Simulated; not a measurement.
# Fe2Ge2Pr, PBE: a self-consistent calculation at fixed positions

Program: an electronic-structure code (development build), plane waves with its own PAW datasets. The cell is strained, with displaced atoms. It was generated, and needn't be a real material.

## Input

Lengths are in Å, energies in eV and positions fractional. Keys for the starting density, mixing and convergence are left out.

```yaml
crystal:
  lattice:
    - [-0.010332, 4.106535, -0.042286]
    - [4.061259, -0.010332, -0.01892]
    - [2.049817, 2.10253, -5.297592]
  atoms:
    - { symbol: Fe, position: [0.705287, 0.18077, 0.541143] }
    - { symbol: Fe, position: [0.305301, 0.714364, 0.500023] }
    - { symbol: Ge, position: [0.368081, 0.325528, 0.222224] }
    - { symbol: Ge, position: [0.656787, 0.575081, 0.724318] }
    - { symbol: Pr, position: [0.035426, 0.996901, 0.003007] }
kpoints:
  mp_grid: { grid: [5, 5, 4], shift: [0.5, 0.0, 0.0] }
magnetization:
  spin_polarized: false
scf:
  occupations: { method: fermi_dirac }
  lower_state_search: "off"
hamiltonian:
  pseudopotentials: { kind: paw }
  xc: pbe
basis:
  ecutwfc: 420
```

## Result

- Free energy: -24486.1787 eV per cell, -4897.2357 eV per atom (its zero depends on the PAW datasets)
- Energy extrapolated to zero smearing: -24485.9214 eV per cell
- Valence electrons: 73
- k-points at the start of the run: 51
- Spin: not polarised

Electrons near each atom are the smooth valence density's integral over a sphere (radii in Å: Fe 1.40, Ge 1.40, Pr 1.40). The spheres may overlap, only waves up to 11 Å⁻¹ are summed, and the values aren't ionic charges.

| Atom | Electrons |
|---|---|
| Fe 1 | 15.87 |
| Fe 2 | 15.79 |
| Ge 3 | 13.15 |
| Ge 4 | 13.52 |
| Pr 5 | 10.43 |

Long-wave Fourier components of the smooth valence density, as the integral over the cell of the density times exp(-iG·r), in electrons:

| h k l | d, Å | Re | Im |
|---|---|---|---|
| 0 0 1 | 5.266 | -18.3 | 3.51 |
| 1 0 1 | 3.853 | -5.28 | -4.17 |
| 0 1 1 | 3.801 | -5.69 | -7.06 |
| 1 0 0 | 3.799 | -14.1 | -0.36 |
| 0 1 0 | 3.777 | -4.67 | -3.75 |
| 1 -1 0 | 2.895 | 1.97 | -0.62 |
| 1 1 1 | 2.880 | 1.17 | 2.64 |
| 1 0 2 | 2.696 | 14.0 | 1.94 |
| 0 1 2 | 2.668 | 11.4 | 7.29 |
| 0 1 -1 | 2.644 | 12.5 | -0.24 |
| 1 0 -1 | 2.641 | 27.1 | -3.48 |
| 0 0 2 | 2.633 | 7.14 | -11.4 |
| 1 1 2 | 2.550 | 26.3 | 0.98 |
| 1 -1 1 | 2.545 | 24.3 | -11.3 |

This state isn't known to be the ground state. Spin polarisation was switched off, and a magnetic state may lie much lower.
